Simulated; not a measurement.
# Cl12K4Ti2Br, r2SCAN: a self-consistent calculation at fixed positions

Program: an electronic-structure code (development build), plane waves with its own PAW datasets. The cell is a crystal's, with a point defect. It was generated, and needn't be a real material.

## Input

Lengths are in Å, energies in eV and positions fractional. Keys for the starting density, mixing and convergence are left out.

```yaml
crystal:
  lattice:
    - [-4.83225, 10.127057, 4.93575]
    - [4.920171, -0.02234, 5.068352]
    - [4.955352, 5.15384, -0.057521]
  atoms:
    - { symbol: Cl, position: [0.381775, 0.619753, 0.241901] }
    - { symbol: Cl, position: [0.881398, 0.116026, 0.236495] }
    - { symbol: Cl, position: [0.11889, 0.875931, 0.238646] }
    - { symbol: Cl, position: [0.620514, 0.382431, 0.234478] }
    - { symbol: Cl, position: [0.117308, 0.876019, 0.763494] }
    - { symbol: Cl, position: [0.618751, 0.379021, 0.766212] }
    - { symbol: Cl, position: [0.37908, 0.61817, 0.760773] }
    - { symbol: Cl, position: [0.875726, 0.124272, 0.765187] }
    - { symbol: Cl, position: [0.119258, 0.360868, 0.757972] }
    - { symbol: Cl, position: [0.617626, 0.863467, 0.764212] }
    - { symbol: Cl, position: [0.379687, 0.137338, 0.243018] }
    - { symbol: Cl, position: [0.879103, 0.634918, 0.243621] }
    - { symbol: K, position: [0.125054, 0.373872, 0.252268] }
    - { symbol: K, position: [0.624372, 0.873351, 0.248914] }
    - { symbol: K, position: [0.375497, 0.121211, 0.756878] }
    - { symbol: K, position: [0.87315, 0.630056, 0.747939] }
    - { symbol: Ti, position: [0.000271, 0.007451, 0.000931] }
    - { symbol: Ti, position: [0.499213, 0.500115, 0.003244] }
    - { symbol: Br, position: [0.781615, 0.300098, 0.392036] }
kpoints:
  mp_grid: { grid: [2, 3, 3], shift: [0.5, 0.5, 0.0] }
magnetization:
  spin_polarized: false
scf:
  occupations: { method: fermi_dirac, width: 0.0581 }
  lower_state_search: "off"
hamiltonian:
  pseudopotentials: { kind: paw }
  xc: r2scan
basis:
  ecutwfc: 500
```

## Result

- Free energy: -27004.9476 eV per cell, -1421.3130 eV per atom (its zero depends on the PAW datasets)
- Energy extrapolated to zero smearing: -27004.9156 eV per cell
- Valence electrons: 151
- k-points at the start of the run: 9
- Spin: not polarised

Electrons near each atom are the smooth valence density's integral over a sphere (radii in Å: Cl 1.28, K 1.40, Ti 1.40, Br 1.40). The spheres may overlap, only waves up to 11 Å⁻¹ are summed, and the values aren't ionic charges.

| Atom | Electrons |
|---|---|
| Cl 1 | 6.23 |
| Cl 2 | 6.42 |
| Cl 3 | 6.22 |
| Cl 4 | 6.29 |
| Cl 5 | 6.23 |
| Cl 6 | 6.25 |
| Cl 7 | 6.21 |
| Cl 8 | 6.23 |
| Cl 9 | 6.22 |
| Cl 10 | 6.23 |
| Cl 11 | 6.21 |
| Cl 12 | 6.34 |
| K 13 | 7.77 |
| K 14 | 7.77 |
| K 15 | 7.77 |
| K 16 | 7.77 |
| Ti 17 | 10.87 |
| Ti 18 | 10.81 |
| Br 19 | 6.37 |

Long-wave Fourier components of the smooth valence density, as its integral over the cell times exp(-iG·r), in electrons:

| h k l | d, Å | Re | Im |
|---|---|---|---|
| 1 0 0 | 11.454 | 1.05 | 6.46 |
| 1 0 1 | 6.206 | 1.87 | -4.53 |
| 0 1 0 | 6.129 | -1.70 | -5.34 |
| 0 1 1 | 5.980 | -1.19 | 4.68 |
| 0 0 1 | 5.880 | 21.2 | -3.52 |
| 1 -1 0 | 5.825 | 18.7 | -0.13 |
| 1 1 1 | 5.795 | 19.1 | -1.47 |
| 2 0 0 | 5.727 | 19.6 | 2.10 |
| 2 0 1 | 5.113 | 18.6 | 0.60 |
| 1 1 0 | 5.063 | 18.1 | -2.76 |
| 1 -1 -1 | 4.915 | 17.9 | -1.61 |
| 2 1 1 | 4.620 | 0.50 | -4.89 |
| 1 0 -1 | 4.607 | -3.88 | -2.78 |
| 2 -1 0 | 4.585 | -0.20 | -4.34 |

This state isn't known to be the ground state.
